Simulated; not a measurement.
# Sb4S4As4, PBEsol: a self-consistent calculation at fixed positions

Program: an electronic-structure code (development build), plane waves with its own PAW datasets. The cell is a known structure type with other elements put in, then strained and with its atoms displaced. It was generated, and needn't be a real material.

## Input

Lengths are in Å, energies in eV and positions fractional. Keys for the starting density, mixing and convergence are left out.

```yaml
crystal:
  lattice:
    - [7.531224, -0.078515, -0.08271]
    - [-0.094962, 9.03154, -0.118646]
    - [-0.041355, -0.049049, 3.736676]
  atoms:
    - { symbol: Sb, position: [0.134836, 0.139005, 0.297338] }
    - { symbol: Sb, position: [0.858585, 0.866404, 0.721594] }
    - { symbol: Sb, position: [0.647672, 0.371615, 0.223563] }
    - { symbol: Sb, position: [0.352112, 0.648285, 0.779588] }
    - { symbol: S, position: [0.789703, 0.028517, 0.26648] }
    - { symbol: S, position: [0.20247, 0.959444, 0.75267] }
    - { symbol: S, position: [0.29831, 0.450992, 0.222172] }
    - { symbol: S, position: [0.708685, 0.531091, 0.745679] }
    - { symbol: As, position: [0.468597, 0.824483, 0.254038] }
    - { symbol: As, position: [0.515043, 0.175751, 0.748974] }
    - { symbol: As, position: [0.97402, 0.679122, 0.248989] }
    - { symbol: As, position: [0.009172, 0.319085, 0.723539] }
kpoints:
  mp_grid: { grid: [3, 2, 5], shift: [0.0, 0.5, 0.5] }
magnetization:
  spin_polarized: false
scf:
  occupations: { method: gaussian, width: 0.0215 }
  lower_state_search: "off"
hamiltonian:
  pseudopotentials: { kind: paw }
  xc: pbesol
basis:
  ecutwfc: 420
```

## Result

- Free energy: -48418.3227 eV per cell, -4034.8602 eV per atom (its zero depends on the PAW datasets)
- Energy extrapolated to zero smearing: -48418.3215 eV per cell
- Valence electrons: 144
- k-points at the start of the run: 15
- Spin: not polarised

Electrons near each atom are the smooth valence density's integral over a sphere (radii in Å: Sb 1.40, S 1.32, As 1.40). The spheres may overlap, only waves up to 11 Å⁻¹ are summed, and the values aren't ionic charges.

| Atom | Electrons |
|---|---|
| Sb 1 | 13.19 |
| Sb 2 | 13.24 |
| Sb 3 | 13.22 |
| Sb 4 | 13.14 |
| S 5 | 5.39 |
| S 6 | 5.33 |
| S 7 | 5.25 |
| S 8 | 5.41 |
| As 9 | 13.94 |
| As 10 | 13.80 |
| As 11 | 13.86 |
| As 12 | 13.90 |

Long-wave Fourier components of the smooth valence density, as its integral over the cell times exp(-iG·r), in electrons:

| h k l | d, Å | Re | Im |
|---|---|---|---|
| 0 1 0 | 9.028 | 1.09 | 0.54 |
| 1 0 0 | 7.529 | 1.32 | 0.52 |
| 1 -1 0 | 5.844 | 1.15 | -1.00 |
| 1 1 0 | 5.722 | 3.80 | -2.48 |
| 0 2 0 | 4.514 | -22.7 | 1.81 |
| 1 -2 0 | 3.908 | 20.7 | 3.75 |
| 1 2 0 | 3.835 | -22.3 | 2.61 |
| 2 0 0 | 3.764 | 22.7 | 4.40 |
| 0 0 1 | 3.735 | -3.22 | 0.14 |
| 2 -1 0 | 3.501 | 39.3 | 2.47 |
| 0 1 -1 | 3.484 | -12.3 | 1.26 |
| 2 1 0 | 3.448 | -35.5 | -1.16 |
| 0 1 1 | 3.419 | 1.76 | 3.89 |
| 1 0 -1 | 3.376 | -6.74 | -0.17 |

This state isn't known to be the ground state.
